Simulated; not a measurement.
# Sn4O8, r2SCAN: a self-consistent calculation at fixed positions

Program: an electronic-structure code (development build), plane waves with its own PAW datasets. The cell is a known structure type with other elements put in, at an estimated volume, with no exact symmetry. It was generated, and needn't be a real material.

## Input

Lengths are in Å, energies in eV and positions fractional. Keys for the starting density, mixing and convergence are left out.

```yaml
crystal:
  lattice:
    - [4.75689422, 0.06827109, 0.14410439]
    - [0.06827109, 4.73333021, 0.18584031]
    - [0.19383179, 0.24996943, 6.48053867]
  atoms:
    - { symbol: Sn, position: [0.00077, 0.016757, 0.999097] }
    - { symbol: Sn, position: [0.010725, 0.988401, 0.50855] }
    - { symbol: Sn, position: [0.516484, 0.51445, 0.269184] }
    - { symbol: Sn, position: [0.505296, 0.50704, 0.745711] }
    - { symbol: O, position: [0.306507, 0.318662, 0.974623] }
    - { symbol: O, position: [0.315437, 0.29739, 0.494213] }
    - { symbol: O, position: [0.234242, 0.808655, 0.256334] }
    - { symbol: O, position: [0.201275, 0.817606, 0.760917] }
    - { symbol: O, position: [0.738701, 0.701997, 0.990135] }
    - { symbol: O, position: [0.697019, 0.690512, 0.482225] }
    - { symbol: O, position: [0.825962, 0.200948, 0.249765] }
    - { symbol: O, position: [0.802958, 0.184558, 0.73612] }
kpoints:
  mp_grid: { grid: [4, 4, 3], shift: [0.5, 0.0, 0.5] }
magnetization:
  spin_polarized: false
scf:
  occupations: { method: fermi_dirac, width: 0.0949 }
  lower_state_search: "off"
hamiltonian:
  pseudopotentials: { kind: paw }
  xc: r2scan
basis:
  ecutwfc: 500
```

## Result

- Free energy: -28703.0152 eV per cell, -2391.9179 eV per atom (its zero depends on the PAW datasets)
- Energy extrapolated to zero smearing: -28703.0152 eV per cell
- Valence electrons: 104
- k-points at the start of the run: 24
- Spin: not polarised

Electrons near each atom are the smooth valence density's integral over a sphere (radii in Å: Sn 1.40, O 0.95). The spheres may overlap, only waves up to 11 Å⁻¹ are summed, and the values aren't ionic charges.

| Atom | Electrons |
|---|---|
| Sn 1 | 12.65 |
| Sn 2 | 12.61 |
| Sn 3 | 12.92 |
| Sn 4 | 12.73 |
| O 5 | 5.80 |
| O 6 | 5.81 |
| O 7 | 5.81 |
| O 8 | 5.84 |
| O 9 | 5.75 |
| O 10 | 5.86 |
| O 11 | 5.79 |
| O 12 | 5.83 |

Long-wave Fourier components of the smooth valence density, as its integral over the cell times exp(-iG·r), in electrons:

| h k l | d, Å | Re | Im |
|---|---|---|---|
| 0 0 1 | 6.457 | -2.06 | 1.17 |
| 1 0 0 | 4.749 | 0.24 | 0.48 |
| 0 1 0 | 4.721 | 0.51 | 1.02 |
| 0 1 1 | 3.958 | 2.16 | 0.27 |
| 1 0 1 | 3.938 | 4.04 | 0.94 |
| 1 0 -1 | 3.723 | 1.94 | -0.58 |
| 0 1 -1 | 3.680 | -0.15 | -1.81 |
| 1 1 0 | 3.392 | 38.5 | -3.88 |
| 1 -1 0 | 3.307 | 38.5 | -0.53 |
| 0 0 2 | 3.229 | -0.08 | 4.45 |
| 1 1 1 | 3.130 | -5.51 | 1.38 |
| 1 -1 -1 | 2.959 | -2.01 | 0.14 |
| 1 -1 1 | 2.928 | -0.08 | 2.93 |
| 1 1 -1 | 2.890 | 1.28 | 0.23 |

This state isn't known to be the ground state.
